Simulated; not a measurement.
# TeGe, PBE: a self-consistent calculation at fixed positions

Program: an electronic-structure code (development build), plane waves with its own PAW datasets. The cell is strained, with displaced atoms. It was generated, and needn't be a real material.

## Input

Lengths are in Å, energies in eV and positions fractional. Keys for the starting density, mixing and convergence are left out.

```yaml
crystal:
  lattice:
    - [0.04106, 2.917501, 2.949007]
    - [2.913233, 0.058127, 2.93194]
    - [2.963436, 2.950637, 0.007924]
  atoms:
    - { symbol: Te, position: [0.532244, 0.516603, 0.46472] }
    - { symbol: Ge, position: [0.996362, 0.036712, 0.007538] }
kpoints:
  mp_grid: { grid: [5, 5, 5], shift: [0.0, 0.5, 0.5] }
magnetization:
  spin_polarized: false
scf:
  occupations: { method: fermi_dirac, width: 0.0106 }
  lower_state_search: "off"
hamiltonian:
  pseudopotentials: { kind: paw }
  xc: pbe
basis:
  ecutwfc: 420
```

## Result

- Free energy: -11275.0079 eV per cell, -5637.5039 eV per atom (its zero depends on the PAW datasets)
- Energy extrapolated to zero smearing: -11275.0079 eV per cell
- Valence electrons: 30
- k-points at the start of the run: 63
- Spin: not polarised

Electrons near each atom are the smooth valence density's integral over a sphere (radii in Å: Te 1.40, Ge 1.40). The spheres may overlap, only waves up to 11 Å⁻¹ are summed, and the values aren't ionic charges.

| Atom | Electrons |
|---|---|
| Te 1 | 14.13 |
| Ge 2 | 12.69 |

Long-wave Fourier components of the smooth valence density, as the integral over the cell of the density times exp(-iG·r), in electrons:

| h k l | d, Å | Re | Im |
|---|---|---|---|
| 1 1 1 | 3.413 | -0.41 | -1.70 |
| 0 0 1 | 3.400 | 0.13 | -2.75 |
| 1 0 0 | 3.349 | 0.14 | 2.28 |
| 0 1 0 | 3.323 | -0.26 | -1.25 |
| 1 1 0 | 2.936 | 18.1 | -4.74 |
| 0 1 1 | 2.917 | 18.2 | -1.50 |
| 1 0 1 | 2.904 | 18.5 | -0.05 |
| 1 1 2 | 2.091 | 13.5 | -1.37 |
| 2 1 1 | 2.074 | 13.3 | -3.51 |
| 1 0 -1 | 2.073 | 13.2 | -2.06 |
| 1 2 1 | 2.066 | 12.7 | -4.65 |
| 0 1 -1 | 2.056 | 13.2 | -3.35 |
| 1 -1 0 | 2.026 | 13.2 | 1.24 |
| 2 2 1 | 1.776 | 1.24 | -1.07 |

This state isn't known to be the ground state.
